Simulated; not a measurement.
# Th4S8, r2SCAN: a self-consistent calculation at fixed positions

Program: an electronic-structure code (development build), plane waves with its own PAW datasets. The cell matches entry 7222862 of the Crystallography Open Database, at 0.971 times its volume per atom.

## Input

Lengths are in Å, energies in eV and positions fractional. Keys for the starting density, mixing and convergence are left out.

```yaml
crystal:
  lattice:
    - [7.19572948, 0.0, 0.0]
    - [0.0, 4.2310929, 0.0]
    - [0.0, 0.0, 8.53050908]
  atoms:
    - { symbol: Th, position: [0.24745, 0.25, 0.11982] }
    - { symbol: Th, position: [0.25255, 0.75, 0.61982] }
    - { symbol: Th, position: [0.74745, 0.25, 0.38018] }
    - { symbol: Th, position: [0.75255, 0.75, 0.88018] }
    - { symbol: S, position: [0.8597, 0.25, 0.0698] }
    - { symbol: S, position: [0.6403, 0.75, 0.5698] }
    - { symbol: S, position: [0.3597, 0.25, 0.4302] }
    - { symbol: S, position: [0.1403, 0.75, 0.9302] }
    - { symbol: S, position: [0.9703, 0.25, 0.6662] }
    - { symbol: S, position: [0.5297, 0.75, 0.1662] }
    - { symbol: S, position: [0.4703, 0.25, 0.8338] }
    - { symbol: S, position: [0.0297, 0.75, 0.3338] }
kpoints:
  mp_grid: { grid: [3, 4, 2], shift: [0.5, 0.0, 0.5] }
magnetization:
  spin_polarized: false
scf:
  occupations: { method: fermi_dirac }
  lower_state_search: "off"
hamiltonian:
  pseudopotentials: { kind: paw }
  xc: r2scan
basis:
  ecutwfc: 500
```

## Result

- Free energy: -60252.1999 eV per cell, -5021.0167 eV per atom (its zero depends on the PAW datasets)
- Energy extrapolated to zero smearing: -60252.1998 eV per cell
- Valence electrons: 96
- k-points at the start of the run: 6
- Spin: not polarised

Electrons near each atom are the smooth valence density's integral over a sphere (radii in Å: Th 1.40, S 1.32). The spheres may overlap, only waves up to 11 Å⁻¹ are summed, and the values aren't ionic charges.

| Atom | Electrons |
|---|---|
| Th 1 | 8.49 |
| Th 2 | 8.49 |
| Th 3 | 8.49 |
| Th 4 | 8.49 |
| S 5 | 5.60 |
| S 6 | 5.60 |
| S 7 | 5.60 |
| S 8 | 5.60 |
| S 9 | 5.42 |
| S 10 | 5.42 |
| S 11 | 5.42 |
| S 12 | 5.42 |

Long-wave Fourier components of the smooth valence density, as its integral over the cell times exp(-iG·r), in electrons:

| h k l | d, Å | Re | Im |
|---|---|---|---|
| 1 0 1 | 5.500 | 1.97 | 0.00 |
| 1 0 -1 | 5.500 | 1.97 | 0.00 |
| 0 0 2 | 4.265 | 4.25 | 0.00 |
| 0 1 1 | 3.791 | -8.77 | 0.00 |
| 0 1 -1 | 3.791 | 8.77 | 0.00 |
| 1 0 2 | 3.669 | -10.5 | 0.00 |
| 1 0 -2 | 3.669 | 10.5 | 0.00 |
| 2 0 0 | 3.598 | -10.5 | 0.00 |
| 1 1 1 | 3.354 | -5.82 | 0.00 |
| 1 1 -1 | 3.354 | -5.82 | 0.00 |
| 1 -1 1 | 3.354 | 5.82 | 0.00 |
| 1 -1 -1 | 3.354 | 5.82 | 0.00 |
| 2 0 1 | 3.315 | 1.00 | 0.00 |
| 2 0 -1 | 3.315 | -1.00 | 0.00 |

This state isn't known to be the ground state.
